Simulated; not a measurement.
# Ba2Y2Ag2Te6, a composed functional: a self-consistent calculation at fixed positions

Program: an electronic-structure code (development build), plane waves with its own PAW datasets. The cell is disordered. It was generated, and needn't be a real material.

## Input

Lengths are in Å, energies in eV and positions fractional. Keys for the starting density, mixing and convergence are left out.

```yaml
crystal:
  lattice:
    - [7.842862, 0.930414, 1.091347]
    - [-0.767024, 7.831759, -1.145472]
    - [-0.105843, -0.870306, 6.794922]
  atoms:
    - { symbol: Ba, position: [0.664471, 0.08074, 0.492601] }
    - { symbol: Ba, position: [0.127299, 0.477448, 0.728551] }
    - { symbol: "Y", position: [0.682623, 0.435885, 0.976461] }
    - { symbol: "Y", position: [0.92408, 0.669261, 0.364885] }
    - { symbol: Ag, position: [0.963468, 0.963648, 0.791685] }
    - { symbol: Ag, position: [0.393054, 0.309294, 0.286688] }
    - { symbol: Te, position: [0.038202, 0.275513, 0.112197] }
    - { symbol: Te, position: [0.386761, 0.690616, 0.304196] }
    - { symbol: Te, position: [0.227539, 0.048876, 0.486108] }
    - { symbol: Te, position: [0.349921, 0.090741, 0.877448] }
    - { symbol: Te, position: [0.169013, 0.857949, 0.081457] }
    - { symbol: Te, position: [0.570161, 0.566906, 0.595207] }
kpoints:
  mp_grid: { grid: [3, 3, 3], shift: [0.5, 0.5, 0.5] }
magnetization:
  spin_polarized: false
scf:
  occupations: { method: fermi_dirac }
  lower_state_search: "off"
hamiltonian:
  pseudopotentials: { kind: paw }
  xc: { exchange: r2scan, correlation: pbesol }
basis:
  ecutwfc: 500
```

## Result

- Free energy: -76936.6307 eV per cell, -6411.3859 eV per atom (its zero depends on the PAW datasets)
- Energy extrapolated to zero smearing: -76936.5065 eV per cell
- Valence electrons: 176
- k-points at the start of the run: 14
- Spin: not polarised

Electrons near each atom are the smooth valence density's integral over a sphere (radii in Å: Ba 1.40, Y 1.40, Ag 1.40, Te 1.40). The spheres may overlap, only waves up to 11 Å⁻¹ are summed, and the values aren't ionic charges.

| Atom | Electrons |
|---|---|
| Ba 1 | 7.34 |
| Ba 2 | 7.36 |
| Y 3 | 8.69 |
| Y 4 | 8.72 |
| Ag 5 | 18.00 |
| Ag 6 | 18.02 |
| Te 7 | 14.16 |
| Te 8 | 14.11 |
| Te 9 | 14.17 |
| Te 10 | 14.18 |
| Te 11 | 14.20 |
| Te 12 | 14.12 |

Long-wave Fourier components of the smooth valence density, as its integral over the cell times exp(-iG·r), in electrons:

| h k l | d, Å | Re | Im |
|---|---|---|---|
| 1 0 0 | 7.925 | -0.05 | -38.7 |
| 0 1 0 | 7.661 | 10.9 | -8.78 |
| 0 0 1 | 6.564 | -2.24 | -11.1 |
| 0 1 -1 | 5.813 | 10.5 | -29.6 |
| 1 1 0 | 5.592 | 17.4 | -15.8 |
| 1 -1 0 | 5.428 | 31.1 | -28.1 |
| 1 0 1 | 5.352 | 3.46 | 6.71 |
| 1 -1 1 | 4.864 | -7.10 | 4.37 |
| 1 0 -1 | 4.803 | 41.4 | -17.4 |
| 1 1 -1 | 4.529 | 3.49 | -9.97 |
| 0 1 1 | 4.432 | 5.60 | 8.23 |
| 1 1 1 | 4.028 | 6.49 | -3.67 |
| 2 0 0 | 3.962 | 12.5 | 7.23 |
| 0 2 0 | 3.831 | 10.5 | -5.35 |

This state isn't known to be the ground state.
